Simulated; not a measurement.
# Ca4Si4Zn4, RPBE: a self-consistent calculation at fixed positions

Program: an electronic-structure code (development build), plane waves with its own PAW datasets. The cell is a known structure type with other elements put in, at an estimated volume, with no exact symmetry. It was generated, and needn't be a real material.

## Input

Lengths are in Å, energies in eV and positions fractional. Keys for the starting density, mixing and convergence are left out.

```yaml
crystal:
  lattice:
    - [7.63501574, 0.03668009, -0.01039153]
    - [0.02173904, 4.41731927, 0.00618459]
    - [-0.01157994, 0.01162845, 8.40956105]
  atoms:
    - { symbol: Ca, position: [0.012562, 0.235731, 0.683272] }
    - { symbol: Ca, position: [0.48151, 0.766685, 0.175671] }
    - { symbol: Ca, position: [0.519137, 0.234426, 0.829984] }
    - { symbol: Ca, position: [0.989106, 0.750765, 0.318296] }
    - { symbol: Si, position: [0.270144, 0.251629, 0.389336] }
    - { symbol: Si, position: [0.224697, 0.762717, 0.880624] }
    - { symbol: Si, position: [0.764386, 0.245672, 0.119033] }
    - { symbol: Si, position: [0.747681, 0.743732, 0.612111] }
    - { symbol: Zn, position: [0.143811, 0.252383, 0.067232] }
    - { symbol: Zn, position: [0.355056, 0.749584, 0.553957] }
    - { symbol: Zn, position: [0.645531, 0.243556, 0.42929] }
    - { symbol: Zn, position: [0.863393, 0.764213, 0.945947] }
kpoints:
  mp_grid: { grid: [3, 4, 2], shift: [0.5, 0.5, 0.5] }
magnetization:
  spin_polarized: false
scf:
  occupations: { method: fermi_dirac }
  lower_state_search: "off"
hamiltonian:
  pseudopotentials: { kind: paw }
  xc: rpbe
basis:
  ecutwfc: 420
```

## Result

- Free energy: -23142.0743 eV per cell, -1928.5062 eV per atom (its zero depends on the PAW datasets)
- Energy extrapolated to zero smearing: -23142.0393 eV per cell
- Valence electrons: 104
- k-points at the start of the run: 12
- Spin: not polarised

Electrons near each atom are the smooth valence density's integral over a sphere (radii in Å: Ca 1.40, Si 1.40, Zn 1.40). The spheres may overlap, only waves up to 11 Å⁻¹ are summed, and the values aren't ionic charges.

| Atom | Electrons |
|---|---|
| Ca 1 | 8.40 |
| Ca 2 | 8.39 |
| Ca 3 | 8.36 |
| Ca 4 | 8.40 |
| Si 5 | 3.09 |
| Si 6 | 3.07 |
| Si 7 | 3.10 |
| Si 8 | 3.05 |
| Zn 9 | 11.05 |
| Zn 10 | 11.04 |
| Zn 11 | 11.04 |
| Zn 12 | 11.06 |

Long-wave Fourier components of the smooth valence density, as the integral over the cell of the density times exp(-iG·r), in electrons:

| h k l | d, Å | Re | Im |
|---|---|---|---|
| 0 0 1 | 8.409 | 0.84 | -2.06 |
| 1 0 0 | 7.635 | 1.00 | -0.28 |
| 1 0 -1 | 5.660 | 11.4 | -0.40 |
| 1 0 1 | 5.645 | 11.2 | 1.12 |
| 0 1 0 | 4.417 | 3.42 | -0.01 |
| 0 0 2 | 4.205 | 11.8 | 0.64 |
| 0 1 1 | 3.915 | 5.53 | 0.26 |
| 0 1 -1 | 3.906 | -3.61 | -1.09 |
| 1 1 0 | 3.840 | 0.53 | 1.52 |
| 2 0 0 | 3.817 | 10.4 | 0.15 |
| 1 -1 0 | 3.807 | -1.40 | 0.23 |
| 1 0 -2 | 3.687 | 14.4 | 1.18 |
| 1 0 2 | 3.679 | -15.9 | -1.96 |
| 1 1 1 | 3.494 | -20.4 | 1.89 |

This state isn't known to be the ground state.
